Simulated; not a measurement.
# Ba4Fe2Pb5S4, r2SCAN: a self-consistent calculation at fixed positions

Program: an electronic-structure code (development build), plane waves with its own PAW datasets. The cell is a known structure type with other elements put in, at an estimated volume. It was generated, and needn't be a real material.

## Input

Lengths are in Å, energies in eV and positions fractional. Keys for the starting density, mixing and convergence are left out.

```yaml
crystal:
  lattice:
    - [0.0, 0.0, 4.828885]
    - [6.480292, -6.480292, 2.414443]
    - [6.480292, 6.480292, -2.414443]
  atoms:
    - { symbol: Ba, position: [0.06079, 0.18722, 0.3088] }
    - { symbol: Ba, position: [0.24801, 0.6912, 0.18722] }
    - { symbol: Ba, position: [0.93921, 0.81278, 0.6912] }
    - { symbol: Ba, position: [0.75199, 0.3088, 0.81278] }
    - { symbol: Fe, position: [0.75, 0.5, 0.5] }
    - { symbol: Fe, position: [0.25, 0.5, 0.5] }
    - { symbol: Pb, position: [0.0, 0.0, 0.0] }
    - { symbol: Pb, position: [0.29706, 0.07223, 0.66635] }
    - { symbol: Pb, position: [0.36929, 0.33365, 0.07223] }
    - { symbol: Pb, position: [0.70294, 0.92777, 0.33365] }
    - { symbol: Pb, position: [0.63071, 0.66635, 0.92777] }
    - { symbol: S, position: [0.412, 0.6916, 0.5156] }
    - { symbol: S, position: [0.1036, 0.4844, 0.6916] }
    - { symbol: S, position: [0.588, 0.3084, 0.4844] }
    - { symbol: S, position: [0.8964, 0.5156, 0.3084] }
kpoints:
  mp_grid: { grid: [4, 2, 2], shift: [0.5, 0.5, 0.5] }
magnetization:
  spin_polarized: false
scf:
  occupations: { method: fermi_dirac }
  lower_state_search: "off"
hamiltonian:
  pseudopotentials: { kind: paw }
  xc: r2scan
basis:
  ecutwfc: 500
```

## Result

- Free energy: -96064.3555 eV per cell, -6404.2904 eV per atom (its zero depends on the PAW datasets)
- Energy extrapolated to zero smearing: -96064.1338 eV per cell
- Valence electrons: 166
- k-points at the start of the run: 8
- Spin: not polarised

Electrons near each atom are the smooth valence density's integral over a sphere (radii in Å: Ba 1.40, Fe 1.40, Pb 1.40, S 1.32). The spheres may overlap, only waves up to 11 Å⁻¹ are summed, and the values aren't ionic charges.

| Atom | Electrons |
|---|---|
| Ba 1 | 7.46 |
| Ba 2 | 7.46 |
| Ba 3 | 7.46 |
| Ba 4 | 7.46 |
| Fe 5 | 16.72 |
| Fe 6 | 16.72 |
| Pb 7 | 12.03 |
| Pb 8 | 12.01 |
| Pb 9 | 12.01 |
| Pb 10 | 12.01 |
| Pb 11 | 12.01 |
| S 12 | 5.59 |
| S 13 | 5.59 |
| S 14 | 5.59 |
| S 15 | 5.59 |

Long-wave Fourier components of the smooth valence density, as its integral over the cell times exp(-iG·r), in electrons:

| h k l | d, Å | Re | Im |
|---|---|---|---|
| 0 0 1 | 9.165 | -22.0 | 0.00 |
| 0 1 0 | 9.165 | -22.0 | 0.00 |
| 0 1 -1 | 6.480 | 22.9 | 0.00 |
| 0 1 1 | 6.480 | 22.9 | 0.00 |
| 0 0 2 | 4.582 | 25.0 | 0.00 |
| 0 2 0 | 4.582 | 25.0 | 0.00 |
| 1 0 0 | 4.525 | 0.93 | 0.00 |
| 1 0 -1 | 4.525 | 0.93 | 0.00 |
| 1 1 0 | 4.525 | 0.94 | 0.00 |
| 1 1 -1 | 4.525 | 0.94 | 0.00 |
| 0 1 2 | 4.098 | -34.7 | 0.00 |
| 0 1 -2 | 4.098 | -22.6 | 0.00 |
| 0 2 1 | 4.098 | -22.6 | 0.00 |
| 0 2 -1 | 4.098 | -34.7 | 0.00 |

This state isn't known to be the ground state.
